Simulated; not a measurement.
# Ag10C4, PBE: a self-consistent calculation at fixed positions

Program: an electronic-structure code (development build), plane waves with its own PAW datasets. The cell is a known structure type with other elements put in, then strained and with its atoms displaced. It was generated, and needn't be a real material.

## Input

Lengths are in Å, energies in eV and positions fractional. Keys for the starting density, mixing and convergence are left out.

```yaml
crystal:
  lattice:
    - [-0.051114, 4.961696, 0.025667]
    - [6.599399, -2.545891, -0.053461]
    - [0.806276, -0.035896, -5.848789]
  atoms:
    - { symbol: Ag, position: [0.166753, 0.185503, 0.549965] }
    - { symbol: Ag, position: [0.007869, 0.821105, 0.905372] }
    - { symbol: Ag, position: [0.80416, 0.794383, 0.447477] }
    - { symbol: Ag, position: [0.009551, 0.202231, 0.034492] }
    - { symbol: Ag, position: [0.842093, 0.445971, 0.702886] }
    - { symbol: Ag, position: [0.362663, 0.543661, 0.809372] }
    - { symbol: Ag, position: [0.190161, 0.550419, 0.289701] }
    - { symbol: Ag, position: [0.646605, 0.465433, 0.178716] }
    - { symbol: Ag, position: [0.600395, 0.999863, 0.743614] }
    - { symbol: Ag, position: [0.408629, 0.002993, 0.260644] }
    - { symbol: C, position: [0.429636, 0.217907, 0.929577] }
    - { symbol: C, position: [0.217107, 0.792213, 0.521283] }
    - { symbol: C, position: [0.597698, 0.794649, 0.091133] }
    - { symbol: C, position: [0.798407, 0.23851, 0.438009] }
kpoints:
  mp_grid: { grid: [4, 3, 3], shift: [0.0, 0.0, 0.5] }
magnetization:
  spin_polarized: false
scf:
  occupations: { method: fermi_dirac }
  lower_state_search: "off"
hamiltonian:
  pseudopotentials: { kind: paw }
  xc: pbe
basis:
  ecutwfc: 420
```

## Result

- Free energy: -76890.7218 eV per cell, -5492.1944 eV per atom (its zero depends on the PAW datasets)
- Energy extrapolated to zero smearing: -76890.6267 eV per cell
- Valence electrons: 206
- k-points at the start of the run: 19
- Spin: not polarised

Electrons near each atom are the smooth valence density's integral over a sphere (radii in Å: Ag 1.40, C 1.06). The spheres may overlap, only waves up to 11 Å⁻¹ are summed, and the values aren't ionic charges.

| Atom | Electrons |
|---|---|
| Ag 1 | 18.23 |
| Ag 2 | 18.14 |
| Ag 3 | 18.27 |
| Ag 4 | 18.23 |
| Ag 5 | 18.30 |
| Ag 6 | 18.25 |
| Ag 7 | 18.28 |
| Ag 8 | 18.26 |
| Ag 9 | 18.28 |
| Ag 10 | 18.44 |
| C 11 | 3.48 |
| C 12 | 3.62 |
| C 13 | 3.46 |
| C 14 | 3.54 |

Long-wave Fourier components of the smooth valence density, as its integral over the cell times exp(-iG·r), in electrons:

| h k l | d, Å | Re | Im |
|---|---|---|---|
| 0 1 0 | 6.506 | -4.66 | -0.10 |
| 0 0 1 | 5.843 | 0.45 | 4.67 |
| 0 1 1 | 4.692 | -3.45 | -0.18 |
| 1 -1 0 | 4.664 | 3.96 | 3.83 |
| 1 0 0 | 4.607 | 9.44 | -0.27 |
| 0 1 -1 | 4.069 | -6.99 | -6.31 |
| 1 -1 -1 | 3.758 | 9.04 | -0.10 |
| 1 0 1 | 3.693 | -9.45 | 6.53 |
| 1 0 -1 | 3.547 | 8.41 | -8.26 |
| 1 -1 1 | 3.543 | -8.29 | 1.23 |
| 1 -2 0 | 3.296 | -13.2 | -5.39 |
| 0 2 0 | 3.253 | 22.3 | 0.18 |
| 1 1 0 | 3.236 | -12.5 | -4.43 |
| 0 2 1 | 3.032 | -1.32 | 1.05 |

This state isn't known to be the ground state.
